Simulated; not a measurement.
# Y4Na4O8, PBE: a self-consistent calculation at fixed positions

Program: an electronic-structure code (development build), plane waves with its own PAW datasets. The cell is disordered. It was generated, and needn't be a real material.

## Input

Lengths are in Å, energies in eV and positions fractional. Keys for the starting density, mixing and convergence are left out.

```yaml
crystal:
  lattice:
    - [6.312042, 0.275642, 0.68868]
    - [0.869589, 5.937236, 0.571416]
    - [-0.172456, 0.677444, 6.225211]
  atoms:
    - { symbol: "Y", position: [0.991951, 0.608521, 0.102664] }
    - { symbol: "Y", position: [0.911218, 0.129809, 0.470328] }
    - { symbol: Na, position: [0.206983, 0.728682, 0.442178] }
    - { symbol: Na, position: [0.677437, 0.51141, 0.64552] }
    - { symbol: "Y", position: [0.201543, 0.322577, 0.771833] }
    - { symbol: "Y", position: [0.512584, 0.720217, 0.098847] }
    - { symbol: O, position: [0.991877, 0.48541, 0.474686] }
    - { symbol: O, position: [0.126396, 0.947404, 0.079989] }
    - { symbol: O, position: [0.595231, 0.372561, 0.34822] }
    - { symbol: O, position: [0.19349, 0.841575, 0.859209] }
    - { symbol: Na, position: [0.373883, 0.170152, 0.25693] }
    - { symbol: Na, position: [0.530107, 0.964419, 0.66081] }
    - { symbol: O, position: [0.059257, 0.208746, 0.119232] }
    - { symbol: O, position: [0.35665, 0.655247, 0.750027] }
    - { symbol: O, position: [0.990054, 0.75869, 0.730233] }
    - { symbol: O, position: [0.736617, 0.359998, 0.102636] }
kpoints:
  mp_grid: { grid: [3, 3, 3], shift: [0.0, 0.5, 0.5] }
magnetization:
  spin_polarized: false
scf:
  occupations: { method: fermi_dirac }
  lower_state_search: "off"
hamiltonian:
  pseudopotentials: { kind: paw }
  xc: pbe
basis:
  ecutwfc: 420
```

## Result

- Free energy: -25870.6368 eV per cell, -1616.9148 eV per atom (its zero depends on the PAW datasets)
- Energy extrapolated to zero smearing: -25870.5002 eV per cell
- Valence electrons: 128
- k-points at the start of the run: 14
- Spin: not polarised

Electrons near each atom are the smooth valence density's integral over a sphere (radii in Å: Y 1.40, Na 1.40, O 0.95). The spheres may overlap, only waves up to 11 Å⁻¹ are summed, and the values aren't ionic charges.

| Atom | Electrons |
|---|---|
| Y 1 | 9.14 |
| Y 2 | 8.95 |
| Na 3 | 8.84 |
| Na 4 | 8.63 |
| Y 5 | 8.98 |
| Y 6 | 9.00 |
| O 7 | 5.68 |
| O 8 | 5.64 |
| O 9 | 5.58 |
| O 10 | 5.64 |
| Na 11 | 8.62 |
| Na 12 | 8.56 |
| O 13 | 5.69 |
| O 14 | 5.67 |
| O 15 | 5.59 |
| O 16 | 5.53 |

Long-wave Fourier components of the smooth valence density, as the integral over the cell of the density times exp(-iG·r), in electrons:

| h k l | d, Å | Re | Im |
|---|---|---|---|
| 1 0 0 | 6.225 | 8.75 | -13.6 |
| 0 0 1 | 6.135 | -3.06 | -0.91 |
| 0 1 0 | 5.809 | -9.90 | 5.63 |
| 1 1 0 | 4.700 | 7.95 | -12.6 |
| 0 1 1 | 4.670 | -12.5 | 4.86 |
| 1 0 1 | 4.479 | 6.39 | -9.58 |
| 1 0 -1 | 4.268 | -0.95 | -4.90 |
| 1 1 1 | 4.118 | -6.84 | -11.3 |
| 1 -1 0 | 3.904 | -11.9 | -11.2 |
| 0 1 -1 | 3.877 | 17.1 | 5.23 |
| 1 -1 -1 | 3.443 | 17.1 | -3.07 |
| 1 1 -1 | 3.436 | 1.23 | -4.82 |
| 1 -1 1 | 3.162 | -0.10 | -2.90 |
| 2 0 0 | 3.112 | 10.2 | -13.0 |

This state isn't known to be the ground state.
